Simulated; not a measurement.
# Dy2O2Cl2, PBEsol: a self-consistent calculation at fixed positions

Program: an electronic-structure code (development build), plane waves with its own PAW datasets. The cell is a known structure type with other elements put in, at an estimated volume. It was generated, and needn't be a real material.

## Input

Lengths are in Å, energies in eV and positions fractional. Keys for the starting density, mixing and convergence are left out.

```yaml
crystal:
  lattice:
    - [3.913635, 0.0, 0.0]
    - [0.0, 3.913635, 0.0]
    - [0.0, 0.0, 6.636994]
  atoms:
    - { symbol: Dy, position: [0.0, 0.5, 0.17] }
    - { symbol: Dy, position: [0.5, 0.0, 0.83] }
    - { symbol: O, position: [0.0, 0.0, 0.0] }
    - { symbol: O, position: [0.5, 0.5, 0.0] }
    - { symbol: Cl, position: [0.0, 0.5, 0.63] }
    - { symbol: Cl, position: [0.5, 0.0, 0.37] }
kpoints:
  mp_grid: { grid: [5, 5, 3], shift: [0.5, 0.5, 0.0] }
magnetization:
  spin_polarized: true
  magnetic_field: 375.5
scf:
  occupations: { method: fermi_dirac }
hamiltonian:
  pseudopotentials: { kind: paw }
  xc: pbesol
basis:
  ecutwfc: 420
```

## Result

- Free energy: -24249.2133 eV per cell, -4041.5355 eV per atom (its zero depends on the PAW datasets)
- Energy extrapolated to zero smearing: -24249.0305 eV per cell
- Valence electrons: 66
- k-points at the start of the run: 38 (the crystal's symmetry wasn't imposed)
- Spin: collinear
- Total spin moment of the cell: about 10.0 μB

Electrons near each atom are the smooth valence density's integral over a sphere (radii in Å: Dy 1.40, O 0.95, Cl 1.28). The spheres may overlap, only waves up to 11 Å⁻¹ are summed, and the values aren't ionic charges. The spin moments are the program's own, from other spheres that don't overlap.

| Atom | Electrons | Spin moment, μB |
|---|---|---|
| Dy 1 | 17.85 | 4.82 |
| Dy 2 | 17.85 | 4.82 |
| O 3 | 5.72 | 0.07 |
| O 4 | 5.72 | 0.07 |
| Cl 5 | 6.23 | 0.01 |
| Cl 6 | 6.23 | 0.01 |

Long-wave Fourier components of the smooth valence density, as its integral over the cell times exp(-iG·r), in electrons:

| h k l | d, Å | Re | Im |
|---|---|---|---|
| 0 0 1 | 6.637 | 20.2 | 0.00 |
| 0 1 1 | 3.371 | 0.00 | 17.7 |
| 0 1 -1 | 3.371 | 0.00 | -17.7 |
| 1 0 1 | 3.371 | 0.00 | -17.7 |
| 1 0 -1 | 3.371 | 0.00 | 17.7 |
| 0 0 2 | 3.318 | -5.17 | 0.00 |
| 1 1 0 | 2.767 | -21.2 | 0.00 |
| 1 -1 0 | 2.767 | -21.2 | 0.00 |
| 1 1 1 | 2.554 | 1.08 | 0.00 |
| 1 1 -1 | 2.554 | 1.07 | 0.00 |
| 1 -1 1 | 2.554 | 1.07 | 0.00 |
| 1 -1 -1 | 2.554 | 1.07 | 0.00 |
| 0 1 2 | 2.531 | 0.00 | 23.8 |
| 0 1 -2 | 2.531 | 0.00 | -23.8 |

This state isn't known to be the ground state. An open f shell has many self-consistent states, and a run often ends in a higher one.
